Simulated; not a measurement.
# Li2TaO2, r2SCAN: a self-consistent calculation at fixed positions

Program: an electronic-structure code (development build), plane waves with its own PAW datasets. The cell is a known structure type with other elements put in, at an estimated volume. It was generated, and needn't be a real material.

## Input

Lengths are in Å, energies in eV and positions fractional. Keys for the starting density, mixing and convergence are left out.

```yaml
crystal:
  lattice:
    - [0.0, 2.947948, 0.0]
    - [3.76657, 0.0, 0.0]
    - [1.883285, 1.473974, -4.832511]
  atoms:
    - { symbol: Li, position: [0.2869, 0.7869, 0.4262] }
    - { symbol: Li, position: [0.7131, 0.2131, 0.5738] }
    - { symbol: Ta, position: [0.0, 0.5, 0.0] }
    - { symbol: O, position: [0.3577, 0.3577, 0.2846] }
    - { symbol: O, position: [0.6423, 0.6423, 0.7154] }
kpoints:
  mp_grid: { grid: [6, 5, 4], shift: [0.0, 0.0, 0.0] }
magnetization:
  spin_polarized: false
scf:
  occupations: { method: cold, width: 0.2103 }
  lower_state_search: "off"
hamiltonian:
  pseudopotentials: { kind: paw }
  xc: r2scan
basis:
  ecutwfc: 500
```

## Result

- Free energy: -11495.2126 eV per cell, -2299.0425 eV per atom (its zero depends on the PAW datasets)
- Energy extrapolated to zero smearing: -11495.2052 eV per cell
- Valence electrons: 31
- k-points at the start of the run: 62
- Spin: not polarised

Electrons near each atom are the smooth valence density's integral over a sphere (radii in Å: Li 1.40, Ta 1.40, O 0.95). The spheres may overlap, only waves up to 11 Å⁻¹ are summed, and the values aren't ionic charges.

| Atom | Electrons |
|---|---|
| Li 1 | 3.56 |
| Li 2 | 3.56 |
| Ta 3 | 11.62 |
| O 4 | 5.86 |
| O 5 | 5.86 |

Long-wave Fourier components of the smooth valence density, as its integral over the cell times exp(-iG·r), in electrons:

| h k l | d, Å | Re | Im |
|---|---|---|---|
| 0 0 1 | 4.832 | 3.18 | 0.00 |
| 0 1 0 | 3.510 | -12.6 | 0.00 |
| 0 1 1 | 3.510 | -12.6 | 0.00 |
| 0 1 2 | 2.448 | -0.06 | 0.00 |
| 0 1 -1 | 2.448 | -0.06 | 0.00 |
| 1 1 1 | 2.321 | -0.49 | 0.00 |
| 1 -1 0 | 2.321 | -0.49 | 0.00 |
| 1 0 2 | 2.175 | 12.4 | 0.00 |
| 1 0 -1 | 2.175 | 12.4 | 0.00 |
| 1 1 0 | 2.092 | -2.46 | 0.00 |
| 1 1 2 | 2.092 | -2.46 | 0.00 |
| 1 -1 1 | 2.092 | -2.46 | 0.00 |
| 1 -1 -1 | 2.092 | -2.46 | 0.00 |
| 0 2 1 | 1.883 | 11.7 | 0.00 |

This state isn't known to be the ground state.
